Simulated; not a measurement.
# O2S2La2Cu2, PBE +U: a self-consistent calculation at fixed positions

Program: an electronic-structure code (development build), plane waves with its own PAW datasets. The cell matches entry 1532334 of the Crystallography Open Database, at 0.986 times its volume per atom.

## Input

Lengths are in Å, energies in eV and positions fractional. Keys for the starting density, mixing and convergence are left out.

```yaml
crystal:
  lattice:
    - [3.977307, 0.0, 0.0]
    - [0.0, 3.977307, 0.0]
    - [0.0, 0.0, 8.477056]
  atoms:
    - { symbol: O, position: [0.25, 0.75, 0.0] }
    - { symbol: O, position: [0.75, 0.25, 0.0] }
    - { symbol: S, position: [0.25, 0.25, 0.661] }
    - { symbol: S, position: [0.75, 0.75, 0.339] }
    - { symbol: La, position: [0.25, 0.25, 0.1478] }
    - { symbol: La, position: [0.75, 0.75, 0.8522] }
    - { symbol: Cu, position: [0.25, 0.75, 0.5] }
    - { symbol: Cu, position: [0.75, 0.25, 0.5] }
kpoints:
  mp_grid: { grid: [5, 5, 2], shift: [0.0, 0.0, 0.0] }
magnetization:
  spin_polarized: true
scf:
  occupations: { method: gaussian, width: 0.0635 }
hamiltonian:
  pseudopotentials: { kind: paw }
  xc: pbe
  hubbard:
    projectors: all-electron-ortho-atomic
    sites: [{ species: Cu, l: d, u_eff: 1.57 }]
    double_counting: amf
basis:
  ecutwfc: 420
```

## Result

- Free energy: -28700.9105 eV per cell, -3587.6138 eV per atom (its zero depends on the PAW datasets)
- Energy extrapolated to zero smearing: -28700.9105 eV per cell
- Valence electrons: 84
- k-points at the start of the run: 12
- Spin: collinear, with every site's spin moment under 0.01 μB

Electrons near each atom are the smooth valence density's integral over a sphere (radii in Å: O 0.95, S 1.32, La 1.40, Cu 1.40). The spheres may overlap, only waves up to 11 Å⁻¹ are summed, and the values aren't ionic charges.

| Atom | Electrons |
|---|---|
| O 1 | 5.73 |
| O 2 | 5.73 |
| S 3 | 5.45 |
| S 4 | 5.45 |
| La 5 | 8.34 |
| La 6 | 8.34 |
| Cu 7 | 18.61 |
| Cu 8 | 18.61 |

Long-wave Fourier components of the smooth valence density, as its integral over the cell times exp(-iG·r), in electrons:

| h k l | d, Å | Re | Im |
|---|---|---|---|
| 0 0 1 | 8.477 | -19.3 | 0.00 |
| 0 0 2 | 4.239 | 36.4 | 0.00 |
| 0 1 1 | 3.601 | -2.61 | 0.00 |
| 0 1 -1 | 3.601 | 2.61 | 0.00 |
| 1 0 1 | 3.601 | -2.61 | 0.00 |
| 1 0 -1 | 3.601 | 2.61 | 0.00 |
| 0 1 2 | 2.900 | -11.8 | 0.00 |
| 0 1 -2 | 2.900 | 11.8 | 0.00 |
| 1 0 2 | 2.900 | -11.8 | 0.00 |
| 1 0 -2 | 2.900 | 11.8 | 0.00 |
| 0 0 3 | 2.826 | -21.7 | 0.00 |
| 1 1 0 | 2.812 | 25.1 | 0.00 |
| 1 -1 0 | 2.812 | -25.1 | 0.00 |
| 1 1 1 | 2.669 | -20.8 | 0.00 |

This state isn't known to be the ground state.
